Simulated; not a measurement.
# BePd2H, a composed functional +U: a self-consistent calculation at fixed positions

Program: an electronic-structure code (development build), plane waves with its own PAW datasets. The cell is a stack of two films. It was generated, and needn't be a real material.

## Input

Lengths are in Å, energies in eV and positions fractional. Keys for the starting density, mixing and convergence are left out.

```yaml
crystal:
  lattice:
    - [2.739603, 0.005416, -0.048434]
    - [0.68343, -2.70514, -0.008367]
    - [-0.101342, -0.008535, 5.765263]
  atoms:
    - { symbol: Be, position: [0.273758, 0.435933, 0.363655] }
    - { symbol: Pd, position: [0.792033, 0.883739, 0.130903], spin: 1.0 }
    - { symbol: Pd, position: [0.61249, 0.261872, 0.682829], spin: 1.0 }
    - { symbol: H, position: [0.309747, 0.918875, 0.865825] }
kpoints:
  mp_grid: { grid: [7, 7, 3], shift: [0.0, 0.5, 0.0] }
magnetization:
  spin_polarized: true
scf:
  occupations: { method: fermi_dirac }
hamiltonian:
  pseudopotentials: { kind: paw }
  xc: { exchange: r2scan, correlation: pbesol }
  hubbard: { projectors: atomic, sites: [{ species: Pd, l: d, u_eff: 1.47 }] }
basis:
  ecutwfc: 500
```

## Result

- Free energy: -14097.6273 eV per cell, -3524.4068 eV per atom (its zero depends on the PAW datasets)
- Energy extrapolated to zero smearing: -14097.6109 eV per cell
- Valence electrons: 39
- k-points at the start of the run: 74
- Spin: collinear, with every site's spin moment under 0.01 μB

Electrons near each atom are the smooth valence density's integral over a sphere (radii in Å: Be 1.31, Pd 1.40, H 0.66). The spheres may overlap, only waves up to 11 Å⁻¹ are summed, and the values aren't ionic charges.

| Atom | Electrons |
|---|---|
| Be 1 | 2.59 |
| Pd 2 | 17.58 |
| Pd 3 | 17.51 |
| H 4 | 0.64 |

Long-wave Fourier components of the smooth valence density, as its integral over the cell times exp(-iG·r), in electrons:

| h k l | d, Å | Re | Im |
|---|---|---|---|
| 0 0 1 | 5.763 | 3.92 | 2.41 |
| 0 0 2 | 2.881 | -8.56 | -18.7 |
| 0 1 0 | 2.707 | 7.30 | -3.40 |
| 1 0 0 | 2.656 | -5.55 | 16.0 |
| 0 1 1 | 2.452 | 18.9 | 3.18 |
| 0 1 -1 | 2.447 | -7.64 | 14.0 |
| 1 0 -1 | 2.445 | 3.32 | 12.2 |
| 1 0 1 | 2.381 | 5.82 | -4.99 |
| 1 1 0 | 2.179 | 2.15 | 13.2 |
| 1 1 -1 | 2.056 | -4.98 | -5.49 |
| 1 1 1 | 2.021 | -4.05 | 9.41 |
| 1 0 -2 | 1.988 | -7.49 | -5.78 |
| 0 1 2 | 1.975 | -0.87 | -0.27 |
| 0 1 -2 | 1.970 | 0.71 | 9.02 |

This state isn't known to be the ground state.
